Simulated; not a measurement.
# Si2Ni6, PBEsol: a self-consistent calculation at fixed positions

Program: an electronic-structure code (development build), plane waves with its own PAW datasets. The cell is a known structure type with other elements put in, at an estimated volume. It was generated, and needn't be a real material.

## Input

Lengths are in Å, energies in eV and positions fractional. Keys for the starting density, mixing and convergence are left out.

```yaml
crystal:
  lattice:
    - [2.881297, 0.0, 0.0]
    - [1.440648, -4.642477, 0.0]
    - [0.0, 0.0, -7.236143]
  atoms:
    - { symbol: Si, position: [0.744, 0.512, 0.75] }
    - { symbol: Si, position: [0.256, 0.488, 0.25] }
    - { symbol: Ni, position: [0.4262, 0.1476, 0.75] }
    - { symbol: Ni, position: [0.5738, 0.8524, 0.25] }
    - { symbol: Ni, position: [0.1345, 0.731, 0.938] }
    - { symbol: Ni, position: [0.8655, 0.269, 0.438] }
    - { symbol: Ni, position: [0.8655, 0.269, 0.062] }
    - { symbol: Ni, position: [0.1345, 0.731, 0.562] }
kpoints:
  mp_grid: { grid: [6, 4, 3], shift: [0.0, 0.5, 0.5] }
magnetization:
  spin_polarized: false
scf:
  occupations: { method: fermi_dirac }
  lower_state_search: "off"
hamiltonian:
  pseudopotentials: { kind: paw }
  xc: pbesol
basis:
  ecutwfc: 420
```

## Result

- Free energy: -36074.8839 eV per cell, -4509.3605 eV per atom (its zero depends on the PAW datasets)
- Energy extrapolated to zero smearing: -36074.7893 eV per cell
- Valence electrons: 116
- k-points at the start of the run: 24
- Spin: not polarised

Electrons near each atom are the smooth valence density's integral over a sphere (radii in Å: Si 1.40, Ni 1.38). The spheres may overlap, only waves up to 11 Å⁻¹ are summed, and the values aren't ionic charges.

| Atom | Electrons |
|---|---|
| Si 1 | 4.23 |
| Si 2 | 4.23 |
| Ni 3 | 17.73 |
| Ni 4 | 17.73 |
| Ni 5 | 17.81 |
| Ni 6 | 17.81 |
| Ni 7 | 17.81 |
| Ni 8 | 17.81 |

Long-wave Fourier components of the smooth valence density, as its integral over the cell times exp(-iG·r), in electrons:

| h k l | d, Å | Re | Im |
|---|---|---|---|
| 0 1 0 | 4.643 | 6.73 | 0.00 |
| 0 1 1 | 3.907 | 1.10 | 0.00 |
| 0 1 -1 | 3.907 | -1.10 | 0.00 |
| 0 0 2 | 3.618 | 9.11 | 0.00 |
| 0 1 2 | 2.854 | -18.6 | 0.00 |
| 0 1 -2 | 2.854 | -18.6 | 0.00 |
| 1 0 0 | 2.752 | 11.2 | 0.00 |
| 1 1 0 | 2.752 | 11.2 | 0.00 |
| 1 0 1 | 2.572 | 24.3 | 0.00 |
| 1 0 -1 | 2.572 | -24.3 | 0.00 |
| 1 1 1 | 2.572 | -24.3 | 0.00 |
| 1 1 -1 | 2.572 | 24.3 | 0.00 |
| 0 2 0 | 2.321 | -51.5 | 0.00 |
| 0 2 1 | 2.210 | 25.9 | 0.00 |

This state isn't known to be the ground state.
